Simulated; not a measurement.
# Rb2I2Ag2Br2, r2SCAN: a self-consistent calculation at fixed positions

Program: an electronic-structure code (development build), plane waves with its own PAW datasets. The cell is a known structure type with other elements put in, at an estimated volume. It was generated, and needn't be a real material.

## Input

Lengths are in Å, energies in eV and positions fractional. Keys for the starting density, mixing and convergence are left out.

```yaml
crystal:
  lattice:
    - [4.89428, 0.0, 0.0]
    - [2.44714, -7.932993, 0.0]
    - [0.0, 0.0, -7.738148]
  atoms:
    - { symbol: Rb, position: [0.39647, 0.20706, 0.25] }
    - { symbol: Rb, position: [0.60353, 0.79294, 0.75] }
    - { symbol: I, position: [0.29755, 0.4049, 0.75] }
    - { symbol: I, position: [0.70245, 0.5951, 0.25] }
    - { symbol: Ag, position: [0.88317, 0.23366, 0.75] }
    - { symbol: Ag, position: [0.11683, 0.76634, 0.25] }
    - { symbol: Br, position: [0.0, 0.0, 0.5] }
    - { symbol: Br, position: [0.0, 0.0, 0.0] }
kpoints:
  mp_grid: { grid: [4, 3, 3], shift: [0.0, 0.5, 0.0] }
magnetization:
  spin_polarized: false
scf:
  occupations: { method: gaussian, width: 0.2 }
  lower_state_search: "off"
hamiltonian:
  pseudopotentials: { kind: paw }
  xc: r2scan
basis:
  ecutwfc: 500
```

## Result

- Free energy: -42414.6971 eV per cell, -5301.8371 eV per atom (its zero depends on the PAW datasets)
- Energy extrapolated to zero smearing: -42414.6971 eV per cell
- Valence electrons: 104
- k-points at the start of the run: 14
- Spin: not polarised

Electrons near each atom are the smooth valence density's integral over a sphere (radii in Å: Rb 1.40, I 1.40, Ag 1.40, Br 1.40). The spheres may overlap, only waves up to 11 Å⁻¹ are summed, and the values aren't ionic charges.

| Atom | Electrons |
|---|---|
| Rb 1 | 7.44 |
| Rb 2 | 7.44 |
| I 3 | 15.12 |
| I 4 | 15.12 |
| Ag 5 | 18.00 |
| Ag 6 | 18.00 |
| Br 7 | 6.16 |
| Br 8 | 6.16 |

Long-wave Fourier components of the smooth valence density, as its integral over the cell times exp(-iG·r), in electrons:

| h k l | d, Å | Re | Im |
|---|---|---|---|
| 0 1 0 | 7.933 | -5.63 | 0.00 |
| 0 1 1 | 5.539 | 36.2 | 0.00 |
| 0 1 -1 | 5.539 | -36.2 | 0.00 |
| 1 0 0 | 4.677 | 15.6 | 0.00 |
| 1 1 0 | 4.677 | 15.6 | 0.00 |
| 1 0 1 | 4.003 | -2.84 | 0.00 |
| 1 0 -1 | 4.003 | 2.84 | 0.00 |
| 1 1 1 | 4.003 | 2.84 | 0.00 |
| 1 1 -1 | 4.003 | -2.84 | 0.00 |
| 0 2 0 | 3.966 | -20.8 | 0.00 |
| 0 0 2 | 3.869 | -56.1 | 0.00 |
| 1 2 0 | 3.592 | 12.9 | 0.00 |
| 1 -1 0 | 3.592 | 12.9 | 0.00 |
| 0 2 1 | 3.530 | -20.9 | 0.00 |

This state isn't known to be the ground state.
